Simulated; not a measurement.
# In4Se6, r2SCAN: a self-consistent calculation at fixed positions

Program: an electronic-structure code (development build), plane waves with its own PAW datasets. The cell is strained, with displaced atoms. It was generated, and needn't be a real material.

## Input

Lengths are in Å, energies in eV and positions fractional. Keys for the starting density, mixing and convergence are left out.

```yaml
crystal:
  lattice:
    - [5.855685, 3.30802, -0.01915]
    - [-2.011768, 3.411723, 0.058138]
    - [1.86039, 1.208801, 9.45777]
  atoms:
    - { symbol: In, position: [0.287517, 0.979271, 0.142855], spin: 0.1 }
    - { symbol: In, position: [0.770744, 0.522004, 0.151268], spin: 0.1 }
    - { symbol: Se, position: [0.160579, 0.961963, 0.469018], spin: 0.1 }
    - { symbol: Se, position: [0.653985, 0.536099, 0.457687], spin: 0.1 }
    - { symbol: Se, position: [0.451166, 0.015704, 0.585647], spin: 0.1 }
    - { symbol: Se, position: [0.931425, 0.477369, 0.585626], spin: 0.1 }
    - { symbol: In, position: [0.269402, 0.461932, 0.70603], spin: 0.1 }
    - { symbol: In, position: [0.772159, 0.975197, 0.710849], spin: 0.1 }
    - { symbol: Se, position: [0.973164, 0.917467, 0.013935], spin: 0.1 }
    - { symbol: Se, position: [0.512787, 0.494058, 0.988512], spin: 0.1 }
kpoints:
  mp_grid: { grid: [3, 5, 2], shift: [0.0, 0.5, 0.0] }
magnetization:
  spin_polarized: true
scf:
  occupations: { method: fermi_dirac, width: 0.0303 }
hamiltonian:
  pseudopotentials: { kind: paw }
  xc: r2scan
basis:
  ecutwfc: 500
total_charge: -1.0
```

## Result

- Free energy: -55302.7101 eV per cell, -5530.2710 eV per atom (its zero depends on the PAW datasets)
- Energy extrapolated to zero smearing: -55302.6992 eV per cell
- Valence electrons: 149
- k-points at the start of the run: 16
- Spin: collinear, with every site's spin moment under 0.01 μB

Electrons near each atom are the smooth valence density's integral over a sphere (radii in Å: In 1.40, Se 1.40). The spheres may overlap, only waves up to 11 Å⁻¹ are summed, and the values aren't ionic charges.

| Atom | Electrons |
|---|---|
| In 1 | 11.44 |
| In 2 | 11.63 |
| Se 3 | 15.14 |
| Se 4 | 15.18 |
| Se 5 | 15.47 |
| Se 6 | 15.44 |
| In 7 | 11.67 |
| In 8 | 11.67 |
| Se 9 | 15.26 |
| Se 10 | 15.09 |

Long-wave Fourier components of the smooth valence density, as its integral over the cell times exp(-iG·r), in electrons:

| h k l | d, Å | Re | Im |
|---|---|---|---|
| 0 0 1 | 9.461 | -17.2 | 12.5 |
| 1 0 0 | 6.551 | -2.29 | 5.13 |
| 1 0 1 | 6.064 | 0.40 | 1.78 |
| 1 0 -1 | 4.894 | -0.47 | 3.37 |
| 0 0 2 | 4.731 | 40.4 | -41.3 |
| 1 0 2 | 4.327 | -0.86 | -2.03 |
| 0 1 0 | 3.959 | -1.42 | 10.3 |
| 0 1 1 | 3.690 | 4.67 | 3.78 |
| 0 1 -1 | 3.615 | -7.05 | 4.75 |
| 1 0 -2 | 3.480 | -0.15 | 5.04 |
| 1 -1 0 | 3.426 | 15.6 | -32.9 |
| 1 1 0 | 3.352 | 8.11 | -20.4 |
| 2 0 1 | 3.337 | -0.03 | 19.5 |
| 1 -1 1 | 3.321 | -2.02 | -0.85 |

This state isn't known to be the ground state.
